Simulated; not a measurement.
# K2SSe3Nb2, PBE with spin-orbit coupling: a self-consistent calculation at fixed positions

Program: an electronic-structure code (development build), plane waves with its own PAW datasets. The cell is a crystal's, with a point defect. It was generated, and needn't be a real material.

## Input

Lengths are in Å, energies in eV and positions fractional. Keys for the starting density, mixing and convergence are left out.

```yaml
crystal:
  lattice:
    - [3.504063, -0.015123, -0.03019]
    - [-1.765128, 3.160124, -0.028869]
    - [-0.147825, -0.248573, 17.034487]
  atoms:
    - { symbol: K, position: [0.964403, 0.95964, 0.006215] }
    - { symbol: K, position: [0.940752, 0.977031, 0.494238] }
    - { symbol: S, position: [0.31681, 0.678797, 0.157427] }
    - { symbol: Se, position: [0.734925, 0.400968, 0.667023] }
    - { symbol: Se, position: [0.344675, 0.630412, 0.364331] }
    - { symbol: Se, position: [0.697764, 0.274824, 0.847752] }
    - { symbol: Nb, position: [0.016324, 0.01449, 0.260022], spin: 1, spin_axis: [-0.00868, -0.01459, 0.99986] }
    - { symbol: Nb, position: [0.994607, 0.045795, 0.733829], spin: 1, spin_axis: [-0.00868, -0.01459, 0.99986] }
kpoints:
  mp_grid: { grid: [6, 6, 1], shift: [0.5, 0.5, 0.5] }
magnetization:
  noncollinear: true
  spin_orbit: true
scf:
  occupations: { method: gaussian, width: 0.0167 }
hamiltonian:
  pseudopotentials: { kind: paw_fr }
  xc: pbe
total_charge: 1
basis:
  ecutwfc: 420
```

## Result

- Free energy: -29506.7997 eV per cell, -3688.3500 eV per atom (its zero depends on the PAW datasets)
- Energy extrapolated to zero smearing: -29506.7995 eV per cell
- Valence electrons: 97
- k-points at the start of the run: 36
- Spin: spinor wavefunctions, with every site's spin moment under 0.01 μB

Electrons near each atom are the smooth valence density's integral over a sphere (radii in Å: K 1.40, S 1.32, Se 1.40, Nb 1.40). The spheres may overlap, only waves up to 11 Å⁻¹ are summed, and the values aren't ionic charges.

| Atom | Electrons |
|---|---|
| K 1 | 7.82 |
| K 2 | 7.89 |
| S 3 | 5.21 |
| Se 4 | 15.63 |
| Se 5 | 15.10 |
| Se 6 | 14.96 |
| Nb 7 | 10.97 |
| Nb 8 | 11.65 |

Long-wave Fourier components of the smooth valence density, as its integral over the cell times exp(-iG·r), in electrons:

| h k l | d, Å | Re | Im |
|---|---|---|---|
| 0 0 1 | 17.027 | -8.00 | 9.09 |
| 0 0 2 | 8.514 | -24.1 | 10.3 |
| 0 0 3 | 5.676 | 12.7 | -6.40 |
| 0 0 4 | 4.257 | -2.35 | 3.92 |
| 0 0 5 | 3.405 | -5.45 | -10.7 |
| 0 1 0 | 3.151 | 4.44 | -7.43 |
| 0 1 -1 | 3.115 | -17.7 | -3.17 |
| 0 1 1 | 3.083 | 30.7 | -9.38 |
| 1 -1 0 | 3.074 | 4.07 | 1.32 |
| 1 0 0 | 3.051 | 11.7 | 12.4 |
| 1 -1 -1 | 3.026 | -23.1 | 4.45 |
| 1 -1 1 | 3.024 | 16.7 | -15.8 |
| 1 0 -1 | 3.018 | 28.6 | 2.99 |
| 1 0 1 | 2.988 | -26.3 | 5.92 |

This state isn't known to be the ground state.
